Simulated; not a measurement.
# Cu4Er4, r2SCAN: a self-consistent calculation at fixed positions

Program: an electronic-structure code (development build), plane waves with its own PAW datasets. The cell is strained, with displaced atoms. It was generated, and needn't be a real material.

## Input

Lengths are in Å, energies in eV and positions fractional. Keys for the starting density, mixing and convergence are left out.

```yaml
crystal:
  lattice:
    - [3.257059, 3.374354, -3.244272]
    - [-3.309621, 3.466287, 3.283642]
    - [3.419099, -0.006596, 3.399716]
  atoms:
    - { symbol: Cu, position: [0.934991, 0.011267, 0.024331] }
    - { symbol: Cu, position: [0.459032, 0.570781, 0.952905] }
    - { symbol: Cu, position: [0.762321, 0.238666, 0.552211] }
    - { symbol: Cu, position: [0.295297, 0.75985, 0.541789] }
    - { symbol: Er, position: [0.231055, 0.28967, 0.547738] }
    - { symbol: Er, position: [0.761489, 0.799981, 0.577863] }
    - { symbol: Er, position: [0.485955, 0.050721, 0.953852] }
    - { symbol: Er, position: [0.006265, 0.506606, 0.964119] }
kpoints:
  mp_grid: { grid: [4, 3, 4], shift: [0.0, 0.5, 0.0] }
magnetization:
  spin_polarized: false
scf:
  occupations: { method: fermi_dirac }
  lower_state_search: standard
hamiltonian:
  pseudopotentials: { kind: paw }
  xc: r2scan
basis:
  ecutwfc: 500
```

## Result

- Free energy: -74910.5632 eV per cell, -9363.8204 eV per atom (its zero depends on the PAW datasets)
- Energy extrapolated to zero smearing: -74909.8766 eV per cell
- Valence electrons: 164
- k-points at the start of the run: 26
- Spin: not polarised

Electrons near each atom are the smooth valence density's integral over a sphere (radii in Å: Cu 1.40, Er 1.40). The spheres may overlap, only waves up to 11 Å⁻¹ are summed, and the values aren't ionic charges.

| Atom | Electrons |
|---|---|
| Cu 1 | 18.69 |
| Cu 2 | 18.83 |
| Cu 3 | 18.80 |
| Cu 4 | 18.75 |
| Er 5 | 20.25 |
| Er 6 | 20.30 |
| Er 7 | 20.24 |
| Er 8 | 20.24 |

Long-wave Fourier components of the smooth valence density, as the integral over the cell of the density times exp(-iG·r), in electrons:

| h k l | d, Å | Re | Im |
|---|---|---|---|
| 0 1 0 | 5.553 | 4.23 | 0.77 |
| 1 0 0 | 5.451 | -0.73 | 0.81 |
| 0 0 1 | 4.822 | 2.30 | 35.7 |
| 1 -1 0 | 4.629 | -5.56 | 28.7 |
| 0 1 -1 | 3.651 | 0.72 | 6.26 |
| 0 1 1 | 3.631 | -4.13 | -1.73 |
| 1 0 1 | 3.614 | -1.00 | -6.08 |
| 1 0 -1 | 3.609 | 1.56 | 8.44 |
| 1 1 0 | 3.420 | -1.42 | 9.75 |
| 1 -1 1 | 3.349 | -7.66 | -7.13 |
| 1 -1 -1 | 3.330 | 2.61 | 0.12 |
| 1 -2 0 | 2.834 | 8.20 | -14.5 |
| 1 1 -1 | 2.793 | -0.28 | 11.6 |
| 2 -1 0 | 2.793 | 6.97 | 6.50 |

This state isn't known to be the ground state. Spin polarisation was switched off, and a magnetic state may lie much lower.
